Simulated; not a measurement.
# Pb2V6, PBE: a self-consistent calculation at fixed positions

Program: an electronic-structure code (development build), plane waves with its own PAW datasets. The cell is strained, with displaced atoms. It was generated, and needn't be a real material.

## Input

Lengths are in Å, energies in eV and positions fractional. Keys for the starting density, mixing and convergence are left out.

```yaml
crystal:
  lattice:
    - [5.061841, -0.044997, -0.010848]
    - [-0.044997, 5.032536, -0.048115]
    - [-0.010848, -0.048115, 5.057519]
  atoms:
    - { symbol: Pb, position: [0.998806, 0.990016, 0.996857] }
    - { symbol: Pb, position: [0.487367, 0.508035, 0.507111] }
    - { symbol: V, position: [0.247463, 0.992365, 0.498322] }
    - { symbol: V, position: [0.500624, 0.773063, 0.009045] }
    - { symbol: V, position: [0.754591, 0.004388, 0.499131] }
    - { symbol: V, position: [0.510323, 0.242984, 0.991774] }
    - { symbol: V, position: [0.987488, 0.511892, 0.773313] }
    - { symbol: V, position: [0.995236, 0.494243, 0.232186] }
kpoints:
  mp_grid: { grid: [4, 4, 4], shift: [0.0, 0.0, 0.0] }
magnetization:
  spin_polarized: false
scf:
  occupations: { method: fermi_dirac }
  lower_state_search: "off"
hamiltonian:
  pseudopotentials: { kind: paw }
  xc: pbe
basis:
  ecutwfc: 420
```

## Result

- Free energy: -41285.2446 eV per cell, -5160.6556 eV per atom (its zero depends on the PAW datasets)
- Energy extrapolated to zero smearing: -41285.0822 eV per cell
- Valence electrons: 106
- k-points at the start of the run: 36
- Spin: not polarised

Electrons near each atom are the smooth valence density's integral over a sphere (radii in Å: Pb 1.40, V 1.40). The spheres may overlap, only waves up to 11 Å⁻¹ are summed, and the values aren't ionic charges.

| Atom | Electrons |
|---|---|
| Pb 1 | 12.53 |
| Pb 2 | 12.43 |
| V 3 | 12.24 |
| V 4 | 12.30 |
| V 5 | 12.22 |
| V 6 | 12.25 |
| V 7 | 12.30 |
| V 8 | 12.27 |

Long-wave Fourier components of the smooth valence density, as the integral over the cell of the density times exp(-iG·r), in electrons:

| h k l | d, Å | Re | Im |
|---|---|---|---|
| 1 0 0 | 5.061 | 0.52 | 1.16 |
| 0 0 1 | 5.057 | 2.83 | 0.42 |
| 0 1 0 | 5.031 | 2.09 | 1.78 |
| 0 1 -1 | 3.601 | -1.75 | 0.26 |
| 1 -1 0 | 3.600 | -3.78 | -0.76 |
| 1 0 -1 | 3.585 | 1.41 | 1.81 |
| 1 0 1 | 3.569 | 0.38 | 1.33 |
| 1 1 0 | 3.537 | -1.28 | 0.32 |
| 0 1 1 | 3.533 | -1.91 | -0.48 |
| 1 -1 1 | 2.948 | -1.83 | -0.96 |
| 1 1 -1 | 2.921 | -2.77 | -0.24 |
| 1 -1 -1 | 2.919 | -6.03 | -2.19 |
| 1 1 1 | 2.876 | -5.63 | 0.86 |
| 2 0 0 | 2.531 | 26.7 | 1.82 |

This state isn't known to be the ground state.
